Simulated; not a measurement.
# Se2Pd2Na2, a composed functional: a self-consistent calculation at fixed positions

Program: an electronic-structure code (development build), plane waves with its own PAW datasets. The cell is a known structure type with other elements put in, then strained and with its atoms displaced. It was generated, and needn't be a real material.

## Input

Lengths are in Å, energies in eV and positions fractional. Keys for the starting density, mixing and convergence are left out.

```yaml
crystal:
  lattice:
    - [4.348916, -0.04372, -0.00424]
    - [-2.212321, 3.632386, -0.034288]
    - [-0.007876, -0.078088, 7.841995]
  atoms:
    - { symbol: Se, position: [0.345602, 0.680933, 0.753024] }
    - { symbol: Se, position: [0.69007, 0.318769, 0.234178] }
    - { symbol: Pd, position: [0.26403, 0.651682, 0.242153] }
    - { symbol: Pd, position: [0.671813, 0.385679, 0.751424] }
    - { symbol: Na, position: [0.983743, 0.004395, 0.963615] }
    - { symbol: Na, position: [0.998102, 0.988393, 0.485043] }
kpoints:
  mp_grid: { grid: [3, 3, 1], shift: [0, 0, 0] }
magnetization:
  spin_polarized: false
scf:
  occupations: { method: fermi_dirac }
hamiltonian:
  pseudopotentials: { kind: paw }
  xc: { preset: r2scan0, exx: 0.219 }
basis:
  ecutwfc: 500
```

## Result

The hybrid ran on the mesh above. Its free energy and density were then corrected to a 5×5×3 mesh, by adding the change that an r2SCAN run showed between the two meshes.

- Free energy: -27904.3509 eV per cell, -4650.7251 eV per atom (its zero depends on the PAW datasets)
- Valence electrons: 86
- k-points at the start of the run: 5
- Spin: not polarised

Electrons near each atom are the smooth valence density's integral over a sphere (radii in Å: Se 1.40, Pd 1.40, Na 1.40). The spheres may overlap, only waves up to 11 Å⁻¹ are summed, and the values aren't ionic charges.

| Atom | Electrons |
|---|---|
| Se 1 | 15.24 |
| Se 2 | 15.45 |
| Pd 3 | 17.59 |
| Pd 4 | 17.44 |
| Na 5 | 8.31 |
| Na 6 | 8.27 |

Long-wave Fourier components of the smooth valence density, as its integral over the cell times exp(-iG·r), in electrons:

| h k l | d, Å | Re | Im |
|---|---|---|---|
| 0 0 1 | 7.841 | 2.58 | 1.22 |
| 0 0 2 | 3.920 | -38.5 | 1.52 |
| 1 -1 0 | 3.759 | -14.0 | -2.26 |
| 1 0 0 | 3.691 | -4.70 | 0.55 |
| 0 1 0 | 3.609 | -13.7 | 2.41 |
| 1 -1 1 | 3.401 | 0.31 | 10.8 |
| 1 -1 -1 | 3.378 | -3.51 | -8.87 |
| 1 0 -1 | 3.356 | 2.72 | 7.35 |
| 1 0 1 | 3.324 | -4.38 | -5.34 |
| 0 1 -1 | 3.304 | 1.22 | 0.23 |
| 0 1 1 | 3.254 | -3.50 | -2.40 |
| 1 -1 2 | 2.725 | 33.3 | 8.35 |
| 1 0 -2 | 2.704 | 26.5 | -3.56 |
| 1 -1 -2 | 2.702 | 35.5 | -3.51 |

This state isn't known to be the ground state.
